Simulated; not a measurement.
# Si3C2Y2, r2SCAN: a self-consistent calculation at fixed positions

Program: an electronic-structure code (development build), plane waves with its own PAW datasets. The cell is a known structure type with other elements put in, at an estimated volume. It was generated, and needn't be a real material.

## Input

Lengths are in Å, energies in eV and positions fractional. Keys for the starting density, mixing and convergence are left out.

```yaml
crystal:
  lattice:
    - [3.754497, 0.0, 0.0]
    - [1.877249, -7.588936, 0.0]
    - [0.0, 0.0, -4.003694]
  atoms:
    - { symbol: Si, position: [0.0, 0.0, 0.0] }
    - { symbol: C, position: [0.1048, 0.7904, 0.0] }
    - { symbol: C, position: [0.8952, 0.2096, 0.0] }
    - { symbol: Si, position: [0.2175, 0.565, 0.0] }
    - { symbol: Si, position: [0.7825, 0.435, 0.0] }
    - { symbol: "Y", position: [0.36452, 0.27096, 0.5] }
    - { symbol: "Y", position: [0.63548, 0.72904, 0.5] }
kpoints:
  mp_grid: { grid: [5, 3, 5], shift: [0.5, 0.5, 0.5] }
magnetization:
  spin_polarized: false
scf:
  occupations: { method: cold, width: 0.2303 }
  lower_state_search: "off"
hamiltonian:
  pseudopotentials: { kind: paw }
  xc: r2scan
basis:
  ecutwfc: 500
```

## Result

- Free energy: -10139.4826 eV per cell, -1448.4975 eV per atom (its zero depends on the PAW datasets)
- Energy extrapolated to zero smearing: -10139.4791 eV per cell
- Valence electrons: 42
- k-points at the start of the run: 24
- Spin: not polarised

Electrons near each atom are the smooth valence density's integral over a sphere (radii in Å: Si 1.40, C 1.06, Y 1.40). The spheres may overlap, only waves up to 11 Å⁻¹ are summed, and the values aren't ionic charges.

| Atom | Electrons |
|---|---|
| Si 1 | 4.80 |
| C 2 | 4.26 |
| C 3 | 4.26 |
| Si 4 | 4.61 |
| Si 5 | 4.61 |
| Y 6 | 8.86 |
| Y 7 | 8.86 |

Long-wave Fourier components of the smooth valence density, as its integral over the cell times exp(-iG·r), in electrons:

| h k l | d, Å | Re | Im |
|---|---|---|---|
| 0 1 0 | 7.589 | -3.47 | 0.00 |
| 0 0 1 | 4.004 | -1.75 | 0.00 |
| 0 2 0 | 3.795 | -13.5 | 0.00 |
| 1 1 0 | 3.645 | -1.53 | 0.00 |
| 1 0 0 | 3.645 | -1.53 | 0.00 |
| 0 1 1 | 3.541 | 1.62 | 0.00 |
| 0 1 -1 | 3.541 | 1.62 | 0.00 |
| 1 2 0 | 3.015 | 6.64 | 0.00 |
| 1 -1 0 | 3.015 | 6.64 | 0.00 |
| 0 2 1 | 2.754 | 6.98 | 0.00 |
| 0 2 -1 | 2.754 | 6.98 | 0.00 |
| 1 0 1 | 2.695 | 10.6 | 0.00 |
| 1 0 -1 | 2.695 | 10.6 | 0.00 |
| 1 1 1 | 2.695 | 10.6 | 0.00 |

This state isn't known to be the ground state.
